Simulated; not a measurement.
# Br5AuSnRb2, a composed functional: a self-consistent calculation at fixed positions

Program: an electronic-structure code (development build), plane waves with its own PAW datasets. The cell is a crystal's, with a point defect. It was generated, and needn't be a real material.

## Input

Lengths are in Å, energies in eV and positions fractional. Keys for the starting density, mixing and convergence are left out.

```yaml
crystal:
  lattice:
    - [0.017407, 5.361813, 5.469391]
    - [5.464724, -0.056729, 5.543528]
    - [5.276896, 5.248121, 0.131099]
  atoms:
    - { symbol: Br, position: [0.719394, 0.250959, 0.324454] }
    - { symbol: Br, position: [0.281754, 0.743609, 0.221761] }
    - { symbol: Br, position: [0.230515, 0.751159, 0.747608] }
    - { symbol: Br, position: [0.744434, 0.238847, 0.756064] }
    - { symbol: Br, position: [0.235208, 0.252698, 0.771631] }
    - { symbol: Au, position: [0.788276, 0.741456, 0.213444] }
    - { symbol: Sn, position: [0.5117, 0.47871, 0.524249] }
    - { symbol: Rb, position: [0.284764, 0.239313, 0.202109] }
    - { symbol: Rb, position: [0.836321, 0.749682, 0.713474] }
kpoints:
  mp_grid: { grid: [3, 3, 3], shift: [0.0, 0.0, 0.5] }
magnetization:
  spin_polarized: false
scf:
  occupations: { method: methfessel_paxton, width: 0.2891 }
  lower_state_search: "off"
hamiltonian:
  pseudopotentials: { kind: paw }
  xc: { exchange: r2scan, correlation: pbe }
basis:
  ecutwfc: 500
```

## Result

- Free energy: -39726.1134 eV per cell, -4414.0126 eV per atom (its zero depends on the PAW datasets)
- Energy extrapolated to zero smearing: -39726.1148 eV per cell
- Valence electrons: 86
- k-points at the start of the run: 14
- Spin: not polarised

Electrons near each atom are the smooth valence density's integral over a sphere (radii in Å: Br 1.40, Au 1.40, Sn 1.40, Rb 1.40). The spheres may overlap, only waves up to 11 Å⁻¹ are summed, and the values aren't ionic charges.

| Atom | Electrons |
|---|---|
| Br 1 | 6.29 |
| Br 2 | 6.09 |
| Br 3 | 6.11 |
| Br 4 | 6.19 |
| Br 5 | 6.12 |
| Au 6 | 17.72 |
| Sn 7 | 12.21 |
| Rb 8 | 7.46 |
| Rb 9 | 7.47 |

Long-wave Fourier components of the smooth valence density, as its integral over the cell times exp(-iG·r), in electrons:

| h k l | d, Å | Re | Im |
|---|---|---|---|
| 0 1 0 | 6.332 | -12.2 | 9.69 |
| 1 1 1 | 6.241 | -18.8 | 12.6 |
| 1 0 0 | 6.219 | -6.89 | 10.6 |
| 0 0 1 | 6.043 | -7.97 | -8.15 |
| 1 1 0 | 5.438 | -1.25 | 9.01 |
| 0 1 1 | 5.357 | 19.9 | 3.28 |
| 1 0 1 | 5.331 | 19.2 | -2.00 |
| 1 2 1 | 3.891 | 1.89 | 0.24 |
| 1 -1 0 | 3.841 | 20.3 | -10.1 |
| 2 1 1 | 3.829 | 0.15 | -2.53 |
| 0 1 -1 | 3.785 | 1.09 | 3.89 |
| 1 0 -1 | 3.745 | 1.88 | -4.38 |
| 1 1 2 | 3.720 | 21.5 | 3.72 |
| 2 2 1 | 3.304 | -9.09 | -10.7 |

This state isn't known to be the ground state.
